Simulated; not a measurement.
# Os3Tb3Ga9, PBE: a self-consistent calculation at fixed positions

Program: an electronic-structure code (development build), plane waves with its own PAW datasets. The cell is disordered. It was generated, and needn't be a real material.

## Input

Lengths are in Å, energies in eV and positions fractional. Keys for the starting density, mixing and convergence are left out.

```yaml
crystal:
  lattice:
    - [6.631176, 1.02098, -0.559667]
    - [-0.107344, 6.626652, 0.269767]
    - [-0.009498, -0.044621, 6.812367]
  atoms:
    - { symbol: Os, position: [0.525121, 0.592536, 0.468832] }
    - { symbol: Os, position: [0.416569, 0.982604, 0.315233] }
    - { symbol: Os, position: [0.662527, 0.5953, 0.858217] }
    - { symbol: Tb, position: [0.937241, 0.757368, 0.382176] }
    - { symbol: Tb, position: [0.883205, 0.253581, 0.489228] }
    - { symbol: Tb, position: [0.116794, 0.490282, 0.854015] }
    - { symbol: Ga, position: [0.940333, 0.913464, 0.819286] }
    - { symbol: Ga, position: [0.665129, 0.929066, 0.043881] }
    - { symbol: Ga, position: [0.23328, 0.93934, 0.631502] }
    - { symbol: Ga, position: [0.31793, 0.290483, 0.535442] }
    - { symbol: Ga, position: [0.514464, 0.2542, 0.87444] }
    - { symbol: Ga, position: [0.596062, 0.963625, 0.667127] }
    - { symbol: Ga, position: [0.228935, 0.061335, 0.969521] }
    - { symbol: Ga, position: [0.402663, 0.361876, 0.195481] }
    - { symbol: Ga, position: [0.869079, 0.211254, 0.022991] }
kpoints:
  mp_grid: { grid: [3, 3, 3], shift: [0.5, 0.5, 0.0] }
magnetization:
  spin_polarized: false
scf:
  occupations: { method: fermi_dirac }
  lower_state_search: "off"
hamiltonian:
  pseudopotentials: { kind: paw }
  xc: pbe
basis:
  ecutwfc: 420
```

## Result

- Free energy: -98013.4022 eV per cell, -6534.2268 eV per atom (its zero depends on the PAW datasets)
- Energy extrapolated to zero smearing: -98012.1063 eV per cell
- Valence electrons: 222
- k-points at the start of the run: 14
- Spin: not polarised

Electrons near each atom are the smooth valence density's integral over a sphere (radii in Å: Os 1.40, Tb 1.40, Ga 1.40). The spheres may overlap, only waves up to 11 Å⁻¹ are summed, and the values aren't ionic charges.

| Atom | Electrons |
|---|---|
| Os 1 | 14.62 |
| Os 2 | 14.84 |
| Os 3 | 14.59 |
| Tb 4 | 16.83 |
| Tb 5 | 16.90 |
| Tb 6 | 16.95 |
| Ga 7 | 12.45 |
| Ga 8 | 12.44 |
| Ga 9 | 12.36 |
| Ga 10 | 12.37 |
| Ga 11 | 12.54 |
| Ga 12 | 12.47 |
| Ga 13 | 12.31 |
| Ga 14 | 12.17 |
| Ga 15 | 12.25 |

Long-wave Fourier components of the smooth valence density, as its integral over the cell times exp(-iG·r), in electrons:

| h k l | d, Å | Re | Im |
|---|---|---|---|
| 0 0 1 | 6.780 | -2.92 | 23.2 |
| 1 0 0 | 6.646 | -13.6 | 3.54 |
| 0 1 0 | 6.568 | 20.5 | -13.8 |
| 1 1 0 | 5.025 | -15.8 | 5.42 |
| 1 0 -1 | 4.978 | 3.91 | -1.49 |
| 0 1 1 | 4.830 | 2.87 | -11.5 |
| 0 1 -1 | 4.613 | 4.01 | -11.3 |
| 1 0 1 | 4.544 | 2.13 | 16.3 |
| 1 -1 0 | 4.384 | 16.3 | -6.13 |
| 1 1 -1 | 4.103 | -8.05 | 12.3 |
| 1 1 1 | 3.974 | -3.82 | 11.9 |
| 1 -1 -1 | 3.844 | 2.80 | 4.91 |
| 1 -1 1 | 3.538 | -0.93 | 4.75 |
| 0 0 2 | 3.390 | 26.5 | 32.5 |

This state isn't known to be the ground state.
